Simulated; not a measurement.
# TbP, PBE: a self-consistent calculation at fixed positions

Program: an electronic-structure code (development build), plane waves with its own PAW datasets. The cell is strained, with displaced atoms. It was generated, and needn't be a real material.

## Input

Lengths are in Å, energies in eV and positions fractional. Keys for the starting density, mixing and convergence are left out.

```yaml
crystal:
  lattice:
    - [-0.010125, 2.895259, 2.964511]
    - [2.918967, 0.02292, 2.931467]
    - [2.87081, 2.814058, 0.071076]
  atoms:
    - { symbol: Tb, position: [0.011294, 0.056502, 0.978203] }
    - { symbol: P, position: [0.59424, 0.389521, 0.476637] }
kpoints:
  mp_grid: { grid: [5, 5, 6], shift: [0.0, 0.0, 0.0] }
magnetization:
  spin_polarized: false
scf:
  occupations: { method: fermi_dirac }
  lower_state_search: "off"
hamiltonian:
  pseudopotentials: { kind: paw }
  xc: pbe
basis:
  ecutwfc: 420
```

## Result

- Free energy: -10696.4352 eV per cell, -5348.2176 eV per atom (its zero depends on the PAW datasets)
- Energy extrapolated to zero smearing: -10696.0438 eV per cell
- Valence electrons: 24
- k-points at the start of the run: 76
- Spin: not polarised

Electrons near each atom are the smooth valence density's integral over a sphere (radii in Å: Tb 1.40, P 1.39). The spheres may overlap, only waves up to 11 Å⁻¹ are summed, and the values aren't ionic charges.

| Atom | Electrons |
|---|---|
| Tb 1 | 16.96 |
| P 2 | 4.67 |

Long-wave Fourier components of the smooth valence density, as its integral over the cell times exp(-iG·r), in electrons:

| h k l | d, Å | Re | Im |
|---|---|---|---|
| 1 0 0 | 3.379 | 10.7 | 0.44 |
| 1 1 1 | 3.362 | 9.83 | -4.19 |
| 0 1 0 | 3.327 | 10.0 | -5.88 |
| 0 0 1 | 3.253 | 10.1 | 1.35 |
| 1 1 0 | 2.911 | 12.1 | -4.49 |
| 0 1 1 | 2.899 | 12.1 | -1.13 |
| 1 0 1 | 2.841 | 12.5 | 0.01 |
| 2 1 1 | 2.071 | 7.90 | -2.97 |
| 1 2 1 | 2.068 | 6.64 | -4.51 |
| 1 -1 0 | 2.051 | 7.70 | 1.89 |
| 1 0 -1 | 2.040 | 7.94 | -1.86 |
| 1 1 2 | 2.009 | 7.88 | -1.06 |
| 0 1 -1 | 1.997 | 7.04 | -3.47 |
| 2 2 1 | 1.772 | 4.88 | -4.26 |

This state isn't known to be the ground state.
